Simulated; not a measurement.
# Lu2V2O8, r2SCAN: a self-consistent calculation at fixed positions

Program: an electronic-structure code (development build), plane waves with its own PAW datasets. The cell matches entry 9013525 of the Crystallography Open Database, at 0.962 times its volume per atom.

## Input

Lengths are in Å, energies in eV and positions fractional. Keys for the starting density, mixing and convergence are left out.

```yaml
crystal:
  lattice:
    - [-3.4747956, 3.4747956, 3.09969833]
    - [3.4747956, -3.4747956, 3.09969833]
    - [3.4747956, 3.4747956, -3.09969833]
  atoms:
    - { symbol: Lu, position: [0.875, 0.125, 0.75] }
    - { symbol: Lu, position: [0.125, 0.875, 0.25] }
    - { symbol: V, position: [0.625, 0.375, 0.25] }
    - { symbol: V, position: [0.375, 0.625, 0.75] }
    - { symbol: O, position: [0.6427, 0.2066, 0.4361] }
    - { symbol: O, position: [0.2066, 0.2705, 0.5639] }
    - { symbol: O, position: [0.2705, 0.2066, 0.0639] }
    - { symbol: O, position: [0.2066, 0.6427, 0.9361] }
    - { symbol: O, position: [0.3573, 0.7934, 0.5639] }
    - { symbol: O, position: [0.7934, 0.3573, 0.0639] }
    - { symbol: O, position: [0.7295, 0.7934, 0.9361] }
    - { symbol: O, position: [0.7934, 0.7295, 0.4361] }
kpoints:
  mp_grid: { grid: [4, 4, 4], shift: [0.5, 0.5, 0.5] }
magnetization:
  spin_polarized: true
scf:
  occupations: { method: fermi_dirac, width: 0.0131 }
hamiltonian:
  pseudopotentials: { kind: paw }
  xc: r2scan
basis:
  ecutwfc: 500
```

## Result

- Free energy: -39888.0654 eV per cell, -3324.0055 eV per atom (its zero depends on the PAW datasets)
- Energy extrapolated to zero smearing: -39888.0654 eV per cell
- Valence electrons: 124
- k-points at the start of the run: 11
- Spin: collinear, with every site's spin moment under 0.01 μB

Electrons near each atom are the smooth valence density's integral over a sphere (radii in Å: Lu 1.40, V 1.40, O 0.95). The spheres may overlap, only waves up to 11 Å⁻¹ are summed, and the values aren't ionic charges.

| Atom | Electrons |
|---|---|
| Lu 1 | 22.92 |
| Lu 2 | 22.92 |
| V 3 | 15.57 |
| V 4 | 15.57 |
| O 5 | 5.83 |
| O 6 | 5.83 |
| O 7 | 5.83 |
| O 8 | 5.83 |
| O 9 | 5.83 |
| O 10 | 5.83 |
| O 11 | 5.83 |
| O 12 | 5.83 |

Long-wave Fourier components of the smooth valence density, as its integral over the cell times exp(-iG·r), in electrons:

| h k l | d, Å | Re | Im |
|---|---|---|---|
| 0 1 0 | 4.626 | 12.4 | 0.00 |
| 0 1 -1 | 4.626 | -12.4 | 0.00 |
| 1 0 0 | 4.626 | 12.4 | 0.00 |
| 1 0 -1 | 4.626 | 12.4 | 0.00 |
| 1 -1 1 | 3.475 | -60.8 | 0.00 |
| 1 -1 -1 | 3.475 | 60.8 | 0.00 |
| 0 1 1 | 2.778 | 2.64 | 0.00 |
| 0 1 -2 | 2.778 | -2.64 | 0.00 |
| 1 0 1 | 2.778 | -2.64 | 0.00 |
| 1 0 -2 | 2.778 | -2.64 | 0.00 |
| 1 -2 0 | 2.778 | -2.64 | 0.00 |
| 1 -2 1 | 2.778 | -2.64 | 0.00 |
| 2 -1 0 | 2.778 | -2.64 | 0.00 |
| 2 -1 -1 | 2.778 | 2.64 | 0.00 |

This state isn't known to be the ground state.
